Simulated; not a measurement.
# EuN, HSE06: a self-consistent calculation at fixed positions

Program: an electronic-structure code (development build), plane waves with its own PAW datasets. The cell is strained, with displaced atoms. It was generated, and needn't be a real material.

## Input

Lengths are in Å, energies in eV and positions fractional. Keys for the starting density, mixing and convergence are left out.

```yaml
crystal:
  lattice:
    - [0.030509, 2.433112, 2.376494]
    - [2.368017, 0.040431, 2.366572]
    - [2.485081, 2.540254, -0.076634]
  atoms:
    - { symbol: Eu, position: [0.99378, 0.950368, 0.098648], spin: 7.0 }
    - { symbol: "N", position: [0.494238, 0.514551, 0.502957] }
kpoints:
  mp_grid: { grid: [4, 4, 4], shift: [0, 0, 0] }
magnetization:
  spin_polarized: true
scf:
  occupations: { method: fermi_dirac, width: 0.022 }
hamiltonian:
  pseudopotentials: { kind: paw }
  xc: hse06
basis:
  ecutwfc: 420
```

## Result

- Free energy: -9154.0022 eV per cell, -4577.0011 eV per atom (its zero depends on the PAW datasets)
- Energy extrapolated to zero smearing: -9154.0022 eV per cell
- Valence electrons: 22
- k-points at the start of the run: 36
- Spin: collinear
- Total spin moment of the cell: about 6.0 μB

Electrons near each atom are the smooth valence density's integral over a sphere (radii in Å: Eu 1.40, N 1.02). The spheres may overlap, only waves up to 11 Å⁻¹ are summed, and the values aren't ionic charges. The spin moments are the program's own, from other spheres that don't overlap.

| Atom | Electrons | Spin moment, μB |
|---|---|---|
| Eu 1 | 14.97 | 5.86 |
| N 2 | 4.96 | -0.14 |

Long-wave Fourier components of the smooth valence density, as its integral over the cell times exp(-iG·r), in electrons:

| h k l | d, Å | Re | Im |
|---|---|---|---|
| 0 0 1 | 2.920 | 4.10 | -5.37 |
| 1 1 1 | 2.799 | 5.31 | -2.14 |
| 1 0 0 | 2.755 | 5.54 | 0.23 |
| 0 1 0 | 2.738 | 5.09 | 2.99 |
| 1 0 1 | 2.462 | 9.45 | -4.18 |
| 1 1 0 | 2.408 | 9.96 | 2.41 |
| 0 1 1 | 2.407 | 10.1 | -2.58 |
| 1 1 2 | 1.775 | 4.51 | -3.74 |
| 0 1 -1 | 1.744 | 4.18 | 3.47 |
| 1 0 -1 | 1.733 | 4.98 | 2.77 |
| 2 1 1 | 1.700 | 5.51 | -1.02 |
| 1 2 1 | 1.674 | 5.42 | -0.06 |
| 1 -1 0 | 1.672 | 5.28 | -0.92 |
| 1 0 2 | 1.520 | 0.18 | -3.09 |

This state isn't known to be the ground state.
